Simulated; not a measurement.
# Tl3Y, a composed functional: a self-consistent calculation at fixed positions

Program: an electronic-structure code (development build), plane waves with its own PAW datasets. The cell matches entry 1527196 of the Crystallography Open Database, at 0.994 times its volume per atom.

## Input

Lengths are in Å, energies in eV and positions fractional. Keys for the starting density, mixing and convergence are left out.

```yaml
crystal:
  lattice:
    - [4.670884, 0.0, 0.0]
    - [0.0, 4.670884, 0.0]
    - [0.0, 0.0, 4.670884]
  atoms:
    - { symbol: Tl, position: [0.0, 0.5, 0.5] }
    - { symbol: Tl, position: [0.5, 0.0, 0.5] }
    - { symbol: Tl, position: [0.5, 0.5, 0.0] }
    - { symbol: "Y", position: [0.0, 0.0, 0.0] }
kpoints:
  mp_grid: { grid: [4, 4, 4], shift: [0.0, 0.0, 0.0] }
magnetization:
  spin_polarized: false
scf:
  occupations: { method: fermi_dirac }
  lower_state_search: "off"
hamiltonian:
  pseudopotentials: { kind: paw }
  xc: { exchange: r2scan, correlation: pbesol }
basis:
  ecutwfc: 500
```

## Result

- Free energy: -38286.7877 eV per cell, -9571.6969 eV per atom (its zero depends on the PAW datasets)
- Energy extrapolated to zero smearing: -38286.7579 eV per cell
- Valence electrons: 50
- k-points at the start of the run: 10
- Spin: not polarised

Electrons near each atom are the smooth valence density's integral over a sphere (radii in Å: Tl 1.40, Y 1.40). The spheres may overlap, only waves up to 11 Å⁻¹ are summed, and the values aren't ionic charges.

| Atom | Electrons |
|---|---|
| Tl 1 | 11.38 |
| Tl 2 | 11.38 |
| Tl 3 | 11.38 |
| Y 4 | 8.81 |

Long-wave Fourier components of the smooth valence density, as its integral over the cell times exp(-iG·r), in electrons:

| h k l | d, Å | Re | Im |
|---|---|---|---|
| 0 0 1 | 4.671 | -2.10 | 0.00 |
| 0 1 0 | 4.671 | -2.10 | 0.00 |
| 1 0 0 | 4.671 | -2.10 | 0.00 |
| 0 1 1 | 3.303 | -1.96 | 0.00 |
| 0 1 -1 | 3.303 | -1.96 | 0.00 |
| 1 0 1 | 3.303 | -1.96 | 0.00 |
| 1 0 -1 | 3.303 | -1.96 | 0.00 |
| 1 1 0 | 3.303 | -1.96 | 0.00 |
| 1 -1 0 | 3.303 | -1.96 | 0.00 |
| 1 1 1 | 2.697 | 22.8 | 0.00 |
| 1 1 -1 | 2.697 | 22.8 | 0.00 |
| 1 -1 1 | 2.697 | 22.8 | 0.00 |
| 1 -1 -1 | 2.697 | 22.8 | 0.00 |
| 0 0 2 | 2.335 | 18.6 | 0.00 |

This state isn't known to be the ground state.
